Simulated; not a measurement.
# Cr2H4S4, a composed functional: a self-consistent calculation at fixed positions

Program: an electronic-structure code (development build), plane waves with its own PAW datasets. The cell is a known structure type with other elements put in, at an estimated volume. It was generated, and needn't be a real material.

## Input

Lengths are in Å, energies in eV and positions fractional. Keys for the starting density, mixing and convergence are left out.

```yaml
crystal:
  lattice:
    - [-0.0966624, 0.0, 3.6425504]
    - [6.06306616, 0.0, 0.0]
    - [2.98320188, 5.47163962, 1.82127471]
  atoms:
    - { symbol: Cr, position: [0.84746, 0.84746, 0.30508] }
    - { symbol: Cr, position: [0.15254, 0.15254, 0.69492] }
    - { symbol: H, position: [0.162532, 0.675914, 0.67609] }
    - { symbol: H, position: [0.838622, 0.352004, 0.32391] }
    - { symbol: H, position: [0.832, 0.5, 0.0] }
    - { symbol: S, position: [0.489, 0.115, 0.0] }
    - { symbol: S, position: [0.2154, 0.5994, 0.5592] }
    - { symbol: S, position: [0.7746, 0.1586, 0.4408] }
    - { symbol: H, position: [0.25, 0.666, 0.0] }
    - { symbol: S, position: [0.942, 0.687, 0.0] }
kpoints:
  mp_grid: { grid: [5, 4, 4], shift: [0.0, 0.5, 0.0] }
magnetization:
  spin_polarized: false
scf:
  occupations: { method: fermi_dirac }
  lower_state_search: "off"
hamiltonian:
  pseudopotentials: { kind: paw }
  xc: { exchange: r2scan, correlation: pbesol }
basis:
  ecutwfc: 500
```

## Result

- Free energy: -10464.9909 eV per cell, -1046.4991 eV per atom (its zero depends on the PAW datasets)
- Energy extrapolated to zero smearing: -10464.8490 eV per cell
- Valence electrons: 56
- k-points at the start of the run: 40
- Spin: not polarised

Electrons near each atom are the smooth valence density's integral over a sphere (radii in Å: Cr 1.40, H 0.66, S 1.32). The spheres may overlap, only waves up to 11 Å⁻¹ are summed, and the values aren't ionic charges.

| Atom | Electrons |
|---|---|
| Cr 1 | 13.28 |
| Cr 2 | 13.28 |
| H 3 | 1.18 |
| H 4 | 1.18 |
| H 5 | 0.94 |
| S 6 | 5.38 |
| S 7 | 6.01 |
| S 8 | 6.01 |
| H 9 | 1.03 |
| S 10 | 6.21 |

Long-wave Fourier components of the smooth valence density, as its integral over the cell times exp(-iG·r), in electrons:

| h k l | d, Å | Re | Im |
|---|---|---|---|
| 0 0 1 | 5.472 | -6.77 | 0.00 |
| 0 1 0 | 5.302 | 12.3 | 0.66 |
| 0 1 1 | 5.302 | 12.3 | 0.66 |
| 1 0 0 | 3.456 | 13.7 | 0.83 |
| 1 0 1 | 3.456 | 13.7 | 0.83 |
| 1 -1 0 | 3.159 | 10.7 | -1.52 |
| 0 1 2 | 3.125 | -15.0 | 3.22 |
| 0 1 -1 | 3.125 | -15.0 | 3.22 |
| 1 1 1 | 3.086 | 9.90 | -0.24 |
| 0 2 1 | 3.030 | 19.1 | 0.15 |
| 1 -1 -1 | 2.736 | -4.80 | -6.75 |
| 1 -1 1 | 2.736 | -4.80 | -6.75 |
| 0 0 2 | 2.736 | -5.36 | 0.00 |
| 1 1 0 | 2.688 | -5.53 | 5.52 |

This state isn't known to be the ground state.
